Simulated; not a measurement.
# Sc10Pb6, r2SCAN: a self-consistent calculation at fixed positions

Program: an electronic-structure code (development build), plane waves with its own PAW datasets. The cell is a slab in vacuum. It was generated, and needn't be a real material.

## Input

Lengths are in Å, energies in eV and positions fractional. Keys for the starting density, mixing and convergence are left out.

```yaml
crystal:
  lattice:
    - [6.312731, 0.0, 0.0]
    - [-0.067199, 8.662056, 0.0]
    - [0.0, 0.0, 22.88664088]
  atoms:
    - { symbol: Sc, position: [0.024196, 0.589752, 0.48893895] }
    - { symbol: Sc, position: [0.514397, 0.053807, 0.5826844] }
    - { symbol: Sc, position: [0.034466, 0.100889, 0.59707735] }
    - { symbol: Sc, position: [0.484437, 0.582066, 0.48915286] }
    - { symbol: Pb, position: [0.355212, 0.402503, 0.58637861] }
    - { symbol: Pb, position: [0.729774, 0.76998, 0.56628478] }
    - { symbol: Pb, position: [0.282509, 0.462587, 0.3713957] }
    - { symbol: Pb, position: [0.710004, 0.244811, 0.50702333] }
    - { symbol: Pb, position: [0.27267, 0.889988, 0.50542218] }
    - { symbol: Pb, position: [0.750908, 0.680822, 0.3729432] }
    - { symbol: Sc, position: [0.248139, 0.198153, 0.45358818] }
    - { symbol: Sc, position: [0.782889, 0.958435, 0.45723432] }
    - { symbol: Sc, position: [0.238305, 0.807023, 0.37526829] }
    - { symbol: Sc, position: [0.71385, 0.481027, 0.62805665] }
    - { symbol: Sc, position: [0.269874, 0.72254, 0.6286043] }
    - { symbol: Sc, position: [0.735041, 0.289993, 0.38957763] }
kpoints:
  mp_grid: { grid: [3, 2, 1], shift: [0.5, 0.0, 0.0] }
magnetization:
  spin_polarized: false
scf:
  occupations: { method: fermi_dirac }
  lower_state_search: "off"
hamiltonian:
  pseudopotentials: { kind: paw }
  xc: r2scan
efield:
  axis: 3
  dipole_correction: true
basis:
  ecutwfc: 500
```

## Result

- Free energy: -92928.3613 eV per cell, -5808.0226 eV per atom (its zero depends on the PAW datasets)
- Energy extrapolated to zero smearing: -92928.0217 eV per cell
- Valence electrons: 194
- k-points at the start of the run: 4
- Spin: not polarised

Electrons near each atom are the smooth valence density's integral over a sphere (radii in Å: Sc 1.40, Pb 1.40). The spheres may overlap, only waves up to 11 Å⁻¹ are summed, and the values aren't ionic charges.

| Atom | Electrons |
|---|---|
| Sc 1 | 9.36 |
| Sc 2 | 9.60 |
| Sc 3 | 9.27 |
| Sc 4 | 9.52 |
| Pb 5 | 12.31 |
| Pb 6 | 12.31 |
| Pb 7 | 12.11 |
| Pb 8 | 12.36 |
| Pb 9 | 12.32 |
| Pb 10 | 12.07 |
| Sc 11 | 9.31 |
| Sc 12 | 9.39 |
| Sc 13 | 9.26 |
| Sc 14 | 9.46 |
| Sc 15 | 9.27 |
| Sc 16 | 9.32 |

Long-wave Fourier components of the smooth valence density, as its integral over the cell times exp(-iG·r), in electrons:

| h k l | d, Å | Re | Im |
|---|---|---|---|
| 0 0 1 | 22.887 | -163 | -0.94 |
| 0 0 2 | 11.443 | 89.4 | -2.11 |
| 0 1 0 | 8.662 | -13.9 | 11.9 |
| 0 1 1 | 8.101 | 10.0 | -1.48 |
| 0 1 -1 | 8.101 | 3.94 | -14.2 |
| 0 0 3 | 7.629 | -13.3 | 8.76 |
| 0 1 2 | 6.907 | 5.00 | -9.69 |
| 0 1 -2 | 6.907 | 11.7 | 7.96 |
| 1 0 0 | 6.312 | -17.7 | -1.47 |
| 1 0 1 | 6.085 | 15.0 | -5.02 |
| 1 0 -1 | 6.085 | 15.1 | 5.35 |
| 0 1 3 | 5.725 | -19.8 | 13.2 |
| 0 1 -3 | 5.725 | -20.2 | 0.41 |
| 0 0 4 | 5.722 | -29.6 | -14.0 |

This state isn't known to be the ground state.
